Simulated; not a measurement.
# O2Na2H2, r2SCAN: a self-consistent calculation at fixed positions

Program: an electronic-structure code (development build), plane waves with its own PAW datasets. The cell is disordered. It was generated, and needn't be a real material.

## Input

Lengths are in Å, energies in eV and positions fractional. Keys for the starting density, mixing and convergence are left out.

```yaml
crystal:
  lattice:
    - [4.348473, 0.040543, 0.420582]
    - [0.459204, 3.977562, -0.127407]
    - [-0.36365, -0.058456, 4.373686]
  atoms:
    - { symbol: O, position: [0.450601, 0.335996, 0.859597] }
    - { symbol: O, position: [0.851189, 0.41201, 0.750605] }
    - { symbol: Na, position: [0.130282, 0.882633, 0.957418] }
    - { symbol: Na, position: [0.629772, 0.901695, 0.457803] }
    - { symbol: H, position: [0.670456, 0.53402, 0.054415] }
    - { symbol: H, position: [0.208821, 0.630599, 0.450735] }
kpoints:
  mp_grid: { grid: [4, 5, 4], shift: [0.0, 0.5, 0.0] }
magnetization:
  spin_polarized: false
scf:
  occupations: { method: fermi_dirac }
  lower_state_search: "off"
hamiltonian:
  pseudopotentials: { kind: paw }
  xc: r2scan
basis:
  ecutwfc: 500
```

## Result

- Free energy: -4140.8534 eV per cell, -690.1422 eV per atom (its zero depends on the PAW datasets)
- Energy extrapolated to zero smearing: -4140.8488 eV per cell
- Valence electrons: 32
- k-points at the start of the run: 42
- Spin: not polarised

Electrons near each atom are the smooth valence density's integral over a sphere (radii in Å: O 0.95, Na 1.40, H 0.66). The spheres may overlap, only waves up to 11 Å⁻¹ are summed, and the values aren't ionic charges.

| Atom | Electrons |
|---|---|
| O 1 | 5.39 |
| O 2 | 5.37 |
| Na 3 | 8.29 |
| Na 4 | 8.26 |
| H 5 | 0.47 |
| H 6 | 0.56 |

Long-wave Fourier components of the smooth valence density, as the integral over the cell of the density times exp(-iG·r), in electrons:

| h k l | d, Å | Re | Im |
|---|---|---|---|
| 0 0 1 | 4.382 | 3.10 | 8.89 |
| 1 0 0 | 4.336 | -1.97 | 2.19 |
| 0 1 0 | 3.971 | 3.14 | 2.95 |
| 1 1 0 | 3.123 | 1.33 | 0.86 |
| 1 0 1 | 3.114 | 5.66 | -7.44 |
| 1 0 -1 | 3.052 | 5.82 | -11.0 |
| 0 1 -1 | 3.029 | -7.19 | 2.93 |
| 0 1 1 | 2.863 | 3.15 | -7.21 |
| 1 -1 0 | 2.766 | -1.84 | -4.40 |
| 1 1 -1 | 2.580 | 10.7 | -3.49 |
| 1 1 1 | 2.508 | 13.5 | 3.24 |
| 1 -1 1 | 2.396 | 9.53 | -14.4 |
| 1 -1 -1 | 2.286 | -2.91 | -12.3 |
| 0 0 2 | 2.191 | 6.70 | 9.10 |

This state isn't known to be the ground state.
